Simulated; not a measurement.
# Bi2Er2, PBE: a self-consistent calculation at fixed positions

Program: an electronic-structure code (development build), plane waves with its own PAW datasets. The cell is strained, with displaced atoms. It was generated, and needn't be a real material.

## Input

Lengths are in Å, energies in eV and positions fractional. Keys for the starting density, mixing and convergence are left out.

```yaml
crystal:
  lattice:
    - [-3.014307, 0.039796, 2.963699]
    - [3.066177, -0.071271, 3.015569]
    - [-0.111067, 6.03051, -0.031475]
  atoms:
    - { symbol: Bi, position: [0.012322, 0.987555, 0.00541] }
    - { symbol: Bi, position: [0.530439, 0.454704, 0.49386] }
    - { symbol: Er, position: [0.996142, 0.012595, 0.508482] }
    - { symbol: Er, position: [0.514891, 0.513882, 0.004042] }
kpoints:
  mp_grid: { grid: [4, 4, 3], shift: [0.5, 0.0, 0.0] }
magnetization:
  spin_polarized: false
scf:
  occupations: { method: fermi_dirac }
  lower_state_search: "off"
hamiltonian:
  pseudopotentials: { kind: paw }
  xc: pbe
basis:
  ecutwfc: 420
```

## Result

- Free energy: -48967.3715 eV per cell, -12241.8429 eV per atom (its zero depends on the PAW datasets)
- Energy extrapolated to zero smearing: -48966.8291 eV per cell
- Valence electrons: 74
- k-points at the start of the run: 24
- Spin: not polarised

Electrons near each atom are the smooth valence density's integral over a sphere (radii in Å: Bi 1.40, Er 1.40). The spheres may overlap, only waves up to 11 Å⁻¹ are summed, and the values aren't ionic charges.

| Atom | Electrons |
|---|---|
| Bi 1 | 13.15 |
| Bi 2 | 13.17 |
| Er 3 | 20.13 |
| Er 4 | 20.10 |

Long-wave Fourier components of the smooth valence density, as its integral over the cell times exp(-iG·r), in electrons:

| h k l | d, Å | Re | Im |
|---|---|---|---|
| 0 0 1 | 6.027 | 0.02 | -0.37 |
| 0 1 0 | 4.298 | 0.41 | -2.06 |
| 1 0 0 | 4.226 | 0.24 | 3.26 |
| 0 1 -1 | 3.555 | -13.6 | 4.76 |
| 1 0 1 | 3.490 | -13.4 | -0.09 |
| 0 1 1 | 3.446 | -13.6 | 7.18 |
| 1 0 -1 | 3.431 | -13.5 | -2.62 |
| 1 -1 0 | 3.038 | 44.2 | -3.51 |
| 0 0 2 | 3.014 | 44.9 | -2.21 |
| 1 1 0 | 2.989 | 44.4 | -2.65 |
| 1 -1 1 | 2.754 | 0.57 | 0.54 |
| 1 1 -1 | 2.689 | -0.16 | -2.20 |
| 1 -1 -1 | 2.674 | 1.01 | 0.71 |
| 1 1 1 | 2.667 | -0.15 | -2.42 |

This state isn't known to be the ground state.
